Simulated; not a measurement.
# Ca2Mg4Sb4, a composed functional: a self-consistent calculation at fixed positions

Program: an electronic-structure code (development build), plane waves with its own PAW datasets. The cell is strained, with displaced atoms. It was generated, and needn't be a real material.

## Input

Lengths are in Å, energies in eV and positions fractional. Keys for the starting density, mixing and convergence are left out.

```yaml
crystal:
  lattice:
    - [7.025999, 4.092014, 0.012161]
    - [-2.325252, 4.063006, 0.013996]
    - [-0.001492, 0.025427, 7.639938]
  atoms:
    - { symbol: Ca, position: [0.006535, 0.931118, 0.006463] }
    - { symbol: Ca, position: [0.518215, 0.463578, 0.017112] }
    - { symbol: Mg, position: [0.155417, 0.541988, 0.64945] }
    - { symbol: Mg, position: [0.698082, 0.013305, 0.655437] }
    - { symbol: Mg, position: [0.300536, 0.995329, 0.383709] }
    - { symbol: Mg, position: [0.865995, 0.5164, 0.394011] }
    - { symbol: Sb, position: [0.171586, 0.464177, 0.301713] }
    - { symbol: Sb, position: [0.651059, 0.063973, 0.244053] }
    - { symbol: Sb, position: [0.374046, 0.010777, 0.740749] }
    - { symbol: Sb, position: [0.781444, 0.49699, 0.775329] }
kpoints:
  mp_grid: { grid: [3, 4, 3], shift: [0.0, 0.5, 0.0] }
magnetization:
  spin_polarized: false
scf:
  occupations: { method: fermi_dirac }
  lower_state_search: "off"
hamiltonian:
  pseudopotentials: { kind: paw }
  xc: { exchange: { b88: 0.46, rpw86: 0.54 }, correlation: lyp }
basis:
  ecutwfc: 420
```

## Result

- Free energy: -37458.8138 eV per cell, -3745.8814 eV per atom (its zero depends on the PAW datasets)
- Energy extrapolated to zero smearing: -37458.8118 eV per cell
- Valence electrons: 120
- k-points at the start of the run: 18
- Spin: not polarised

Electrons near each atom are the smooth valence density's integral over a sphere (radii in Å: Ca 1.40, Mg 1.40, Sb 1.40). The spheres may overlap, only waves up to 11 Å⁻¹ are summed, and the values aren't ionic charges.

| Atom | Electrons |
|---|---|
| Ca 1 | 8.33 |
| Ca 2 | 8.52 |
| Mg 3 | 8.91 |
| Mg 4 | 9.09 |
| Mg 5 | 9.07 |
| Mg 6 | 8.93 |
| Sb 7 | 13.45 |
| Sb 8 | 13.27 |
| Sb 9 | 13.29 |
| Sb 10 | 13.40 |

Long-wave Fourier components of the smooth valence density, as the integral over the cell of the density times exp(-iG·r), in electrons:

| h k l | d, Å | Re | Im |
|---|---|---|---|
| 1 0 0 | 8.130 | -3.09 | 2.69 |
| 0 0 1 | 7.640 | -9.71 | 2.44 |
| 1 0 1 | 5.576 | -10.9 | 3.40 |
| 1 0 -1 | 5.559 | 0.81 | 12.2 |
| 0 1 0 | 4.681 | -0.96 | -4.38 |
| 1 1 0 | 4.070 | -19.5 | 6.60 |
| 2 0 0 | 4.065 | -23.2 | -6.12 |
| 1 -1 0 | 4.044 | -26.0 | -9.66 |
| 0 1 1 | 4.002 | -4.82 | 0.86 |
| 0 1 -1 | 3.981 | 7.60 | -0.27 |
| 0 0 2 | 3.820 | -29.5 | 6.53 |
| 1 1 1 | 3.602 | 37.5 | 0.59 |
| 2 0 1 | 3.593 | 8.02 | -6.57 |
| 2 0 -1 | 3.584 | 38.1 | 2.38 |

This state isn't known to be the ground state.
